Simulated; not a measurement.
# CaCuO2, HSE06: a self-consistent calculation at fixed positions

Program: an electronic-structure code (development build), plane waves with its own PAW datasets. The cell matches entry 1525980 of the Crystallography Open Database, at 0.986 times its volume per atom.

## Input

Lengths are in Å, energies in eV and positions fractional. Keys for the starting density, mixing and convergence are left out.

```yaml
crystal:
  lattice:
    - [3.879153, 0.0, 0.0]
    - [0.0, 3.879153, 0.0]
    - [0.0, 0.0, 3.196295]
  atoms:
    - { symbol: Ca, position: [0.5, 0.5, 0.5], spin: 0.0 }
    - { symbol: Cu, position: [0.0, 0.0, 0.0], spin: 1.0 }
    - { symbol: O, position: [0.0, 0.5, 0.0], spin: 0.0 }
    - { symbol: O, position: [0.5, 0.0, 0.0], spin: 0.0 }
kpoints:
  mp_grid: { grid: [3, 3, 3], shift: [0, 0, 0] }
magnetization:
  spin_polarized: true
scf:
  occupations: { method: fermi_dirac, width: 0.0958 }
hamiltonian:
  pseudopotentials: { kind: paw }
  xc: hse06
basis:
  ecutwfc: 420
```

## Result

The hybrid ran on the mesh above. Its free energy and density were then corrected to a 5×5×6 mesh, by adding the change that a PBE run showed between the two meshes.

- Free energy: -9578.1131 eV per cell, -2394.5283 eV per atom (its zero depends on the PAW datasets)
- Valence electrons: 41
- k-points at the start of the run: 6
- Spin: collinear
- Total spin moment of the cell: about 0.1 μB

Electrons near each atom are the smooth valence density's integral over a sphere (radii in Å: Ca 1.40, Cu 1.40, O 0.95). The spheres may overlap, only waves up to 11 Å⁻¹ are summed, and the values aren't ionic charges. The spin moments are the program's own, from other spheres that don't overlap.

| Atom | Electrons | Spin moment, μB |
|---|---|---|
| Ca 1 | 8.56 | 0.00 |
| Cu 2 | 19.16 | 0.11 |
| O 3 | 5.72 | 0.00 |
| O 4 | 5.72 | 0.00 |

Long-wave Fourier components of the smooth valence density, as its integral over the cell times exp(-iG·r), in electrons:

| h k l | d, Å | Re | Im |
|---|---|---|---|
| 0 1 0 | 3.879 | 9.09 | 0.00 |
| 1 0 0 | 3.879 | 9.09 | 0.00 |
| 0 0 1 | 3.196 | 18.4 | 0.00 |
| 1 1 0 | 2.743 | 10.6 | 0.00 |
| 1 -1 0 | 2.743 | 10.6 | 0.00 |
| 0 1 1 | 2.467 | 17.8 | 0.00 |
| 0 1 -1 | 2.467 | 17.8 | 0.00 |
| 1 0 1 | 2.467 | 17.8 | 0.00 |
| 1 0 -1 | 2.467 | 17.8 | 0.00 |
| 1 1 1 | 2.082 | 1.63 | 0.00 |
| 1 1 -1 | 2.082 | 1.63 | 0.00 |
| 1 -1 1 | 2.082 | 1.63 | 0.00 |
| 1 -1 -1 | 2.082 | 1.63 | 0.00 |
| 0 2 0 | 1.940 | 20.4 | 0.00 |

This state isn't known to be the ground state.
